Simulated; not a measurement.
# Ge2Pr2, PBE +U: a self-consistent calculation at fixed positions

Program: an electronic-structure code (development build), plane waves with its own PAW datasets. The cell matches entry 1538162 of the Crystallography Open Database, at 0.965 times its volume per atom.

## Input

Lengths are in Å, energies in eV and positions fractional. Keys for the starting density, mixing and convergence are left out.

```yaml
crystal:
  lattice:
    - [2.21043415, 5.48310196, 0.0]
    - [2.21043415, -5.48310196, 0.0]
    - [0.0, 0.0, -4.01573732]
  atoms:
    - { symbol: Ge, position: [0.0745, 0.9255, 0.75], spin: 0.0 }
    - { symbol: Ge, position: [0.9255, 0.0745, 0.25], spin: 0.0 }
    - { symbol: Pr, position: [0.359, 0.641, 0.75], spin: 2.0 }
    - { symbol: Pr, position: [0.641, 0.359, 0.25], spin: 2.0 }
kpoints:
  mp_grid: { grid: [5, 5, 5], shift: [0.0, 0.0, 0.0] }
magnetization:
  spin_polarized: true
scf:
  occupations: { method: tetrahedron }
hamiltonian:
  pseudopotentials: { kind: paw }
  xc: pbe
  hubbard: { projectors: atomic, sites: [{ species: Pr, l: f, u_eff: 4.86 }] }
basis:
  ecutwfc: 420
```

## Result

- Free energy: -22460.8215 eV per cell, -5615.2054 eV per atom (its zero depends on the PAW datasets)
- Valence electrons: 54
- k-points at the start of the run: 63 (the crystal's symmetry wasn't imposed)
- Spin: collinear
- Total spin moment of the cell: about 4.8 μB

Electrons near each atom are the smooth valence density's integral over a sphere (radii in Å: Ge 1.40, Pr 1.40). The spheres may overlap, only waves up to 11 Å⁻¹ are summed, and the values aren't ionic charges. The spin moments are the program's own, from other spheres that don't overlap.

| Atom | Electrons | Spin moment, μB |
|---|---|---|
| Ge 1 | 13.12 | -0.01 |
| Ge 2 | 13.12 | -0.01 |
| Pr 3 | 10.44 | 2.11 |
| Pr 4 | 10.44 | 2.11 |

Long-wave Fourier components of the smooth valence density, as the integral over the cell of the density times exp(-iG·r), in electrons:

| h k l | d, Å | Re | Im |
|---|---|---|---|
| 1 -1 0 | 5.483 | 10.7 | 0.00 |
| 0 1 0 | 4.100 | 10.0 | 0.00 |
| 1 0 0 | 4.100 | 10.0 | 0.00 |
| 1 -1 1 | 3.240 | 4.29 | 0.00 |
| 1 -1 -1 | 3.240 | -4.32 | 0.00 |
| 0 1 1 | 2.869 | -16.5 | 0.00 |
| 0 1 -1 | 2.869 | 16.5 | 0.00 |
| 1 0 1 | 2.869 | 16.5 | 0.00 |
| 1 0 -1 | 2.869 | -16.5 | 0.00 |
| 1 -2 0 | 2.817 | 11.9 | 0.00 |
| 2 -1 0 | 2.817 | 11.9 | 0.00 |
| 2 -2 0 | 2.742 | -14.5 | 0.00 |
| 2 -1 1 | 2.306 | 19.2 | 0.00 |
| 2 -1 -1 | 2.306 | -19.2 | 0.00 |

This state isn't known to be the ground state. An open f shell has many self-consistent states, and a run often ends in a higher one.
